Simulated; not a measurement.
# S4GeHgCu2, r2SCAN +U: a self-consistent calculation at fixed positions

Program: an electronic-structure code (development build), plane waves with its own PAW datasets. The cell matches entry 1532032 of the Crystallography Open Database, at 0.990 times its volume per atom.

## Input

Lengths are in Å, energies in eV and positions fractional. Keys for the starting density, mixing and convergence are left out.

```yaml
crystal:
  lattice:
    - [-2.73426573, 2.73426573, 5.25312077]
    - [2.73426573, -2.73426573, 5.25312077]
    - [2.73426573, 2.73426573, -5.25312077]
  atoms:
    - { symbol: S, position: [0.4, 0.4, 0.5358] }
    - { symbol: S, position: [0.6, 0.1358, 0.0] }
    - { symbol: S, position: [0.8642, 0.8642, 0.4642] }
    - { symbol: S, position: [0.1358, 0.6, 0.0] }
    - { symbol: Ge, position: [0.5, 0.5, 0.0] }
    - { symbol: Hg, position: [0.0, 0.0, 0.0] }
    - { symbol: Cu, position: [0.75, 0.25, 0.5] }
    - { symbol: Cu, position: [0.25, 0.75, 0.5] }
kpoints:
  mp_grid: { grid: [4, 4, 5], shift: [0.0, 0.0, 0.0] }
magnetization:
  spin_polarized: true
scf:
  occupations: { method: fermi_dirac }
hamiltonian:
  pseudopotentials: { kind: paw }
  xc: r2scan
  hubbard:
    projectors: all-electron-ortho-atomic
    sites: [{ species: Cu, l: d, u_eff: 5.18 }]
basis:
  ecutwfc: 500
```

## Result

- Free energy: -35018.5835 eV per cell, -4377.3229 eV per atom (its zero depends on the PAW datasets)
- Energy extrapolated to zero smearing: -35018.5832 eV per cell
- Valence electrons: 96
- k-points at the start of the run: 27
- Spin: collinear, with every site's spin moment under 0.01 μB

Electrons near each atom are the smooth valence density's integral over a sphere (radii in Å: S 1.32, Ge 1.40, Hg 1.40, Cu 1.40). The spheres may overlap, only waves up to 11 Å⁻¹ are summed, and the values aren't ionic charges.

| Atom | Electrons |
|---|---|
| S 1 | 5.48 |
| S 2 | 5.48 |
| S 3 | 5.48 |
| S 4 | 5.48 |
| Ge 5 | 13.25 |
| Hg 6 | 18.72 |
| Cu 7 | 18.85 |
| Cu 8 | 18.85 |

Long-wave Fourier components of the smooth valence density, as its integral over the cell times exp(-iG·r), in electrons:

| h k l | d, Å | Re | Im |
|---|---|---|---|
| 1 1 -1 | 5.253 | -7.32 | 0.00 |
| 0 1 0 | 4.851 | 3.36 | 0.00 |
| 0 1 -1 | 4.851 | 3.36 | 0.00 |
| 1 0 0 | 4.851 | 3.36 | 0.00 |
| 1 0 -1 | 4.851 | 3.36 | 0.00 |
| 0 0 1 | 3.867 | -6.47 | 0.00 |
| 1 -1 0 | 3.867 | -6.47 | 0.00 |
| 0 2 -1 | 3.114 | 52.3 | -10.9 |
| 1 1 0 | 3.114 | 52.3 | 10.9 |
| 1 1 -2 | 3.114 | 52.3 | 10.9 |
| 2 0 -1 | 3.114 | 52.3 | -10.9 |
| 1 2 -2 | 2.949 | 3.83 | 0.00 |
| 1 2 -1 | 2.949 | 3.83 | 0.00 |
| 2 1 -2 | 2.949 | 3.83 | 0.00 |

This state isn't known to be the ground state.
